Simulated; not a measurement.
# Na3SO4F, r2SCAN: a self-consistent calculation at fixed positions

Program: an electronic-structure code (development build), plane waves with its own PAW datasets. The cell is disordered. It was generated, and needn't be a real material.

## Input

Lengths are in Å, energies in eV and positions fractional. Keys for the starting density, mixing and convergence are left out.

```yaml
crystal:
  lattice:
    - [5.063937, 0.270149, -0.796941]
    - [-0.18229, 5.372739, 1.031273]
    - [0.211874, 0.373699, 4.673]
  atoms:
    - { symbol: Na, position: [0.668297, 0.168448, 0.678864] }
    - { symbol: Na, position: [0.770295, 0.597311, 0.116005] }
    - { symbol: Na, position: [0.271904, 0.764218, 0.495562] }
    - { symbol: S, position: [0.177037, 0.270633, 0.392386] }
    - { symbol: O, position: [0.228077, 0.555845, 0.01915] }
    - { symbol: O, position: [0.645295, 0.980668, 0.254365] }
    - { symbol: O, position: [0.262145, 0.326325, 0.809898] }
    - { symbol: O, position: [0.780757, 0.736743, 0.574614] }
    - { symbol: F, position: [0.023638, 0.992571, 0.045511] }
kpoints:
  mp_grid: { grid: [4, 4, 4], shift: [0.0, 0.5, 0.0] }
magnetization:
  spin_polarized: false
scf:
  occupations: { method: cold, width: 0.1968 }
  lower_state_search: "off"
hamiltonian:
  pseudopotentials: { kind: paw }
  xc: r2scan
basis:
  ecutwfc: 500
```

## Result

- Free energy: -8446.4768 eV per cell, -938.4974 eV per atom (its zero depends on the PAW datasets)
- Energy extrapolated to zero smearing: -8446.4817 eV per cell
- Valence electrons: 64
- k-points at the start of the run: 32
- Spin: not polarised

Electrons near each atom are the smooth valence density's integral over a sphere (radii in Å: Na 1.40, S 1.32, O 0.95, F 0.96). The spheres may overlap, only waves up to 11 Å⁻¹ are summed, and the values aren't ionic charges.

| Atom | Electrons |
|---|---|
| Na 1 | 8.29 |
| Na 2 | 8.30 |
| Na 3 | 8.33 |
| S 4 | 5.01 |
| O 5 | 5.36 |
| O 6 | 5.32 |
| O 7 | 5.36 |
| O 8 | 5.38 |
| F 9 | 6.62 |

Long-wave Fourier components of the smooth valence density, as the integral over the cell of the density times exp(-iG·r), in electrons:

| h k l | d, Å | Re | Im |
|---|---|---|---|
| 0 1 0 | 5.278 | 1.56 | 4.67 |
| 1 0 0 | 5.104 | 2.58 | 0.94 |
| 0 0 1 | 4.500 | 0.02 | -1.38 |
| 0 1 1 | 3.984 | 3.70 | -3.81 |
| 1 1 0 | 3.703 | -2.72 | 8.91 |
| 1 -1 0 | 3.636 | 2.04 | 3.57 |
| 1 0 -1 | 3.570 | 5.08 | 3.44 |
| 1 -1 -1 | 3.272 | 11.4 | 1.01 |
| 1 0 1 | 3.209 | 9.66 | -3.02 |
| 0 1 -1 | 3.049 | -13.8 | -2.07 |
| 1 1 1 | 3.024 | -8.67 | 3.38 |
| 1 1 -1 | 2.719 | 6.64 | -3.37 |
| 0 2 0 | 2.639 | -3.55 | -8.44 |
| 0 2 1 | 2.596 | 20.0 | -16.3 |

This state isn't known to be the ground state.
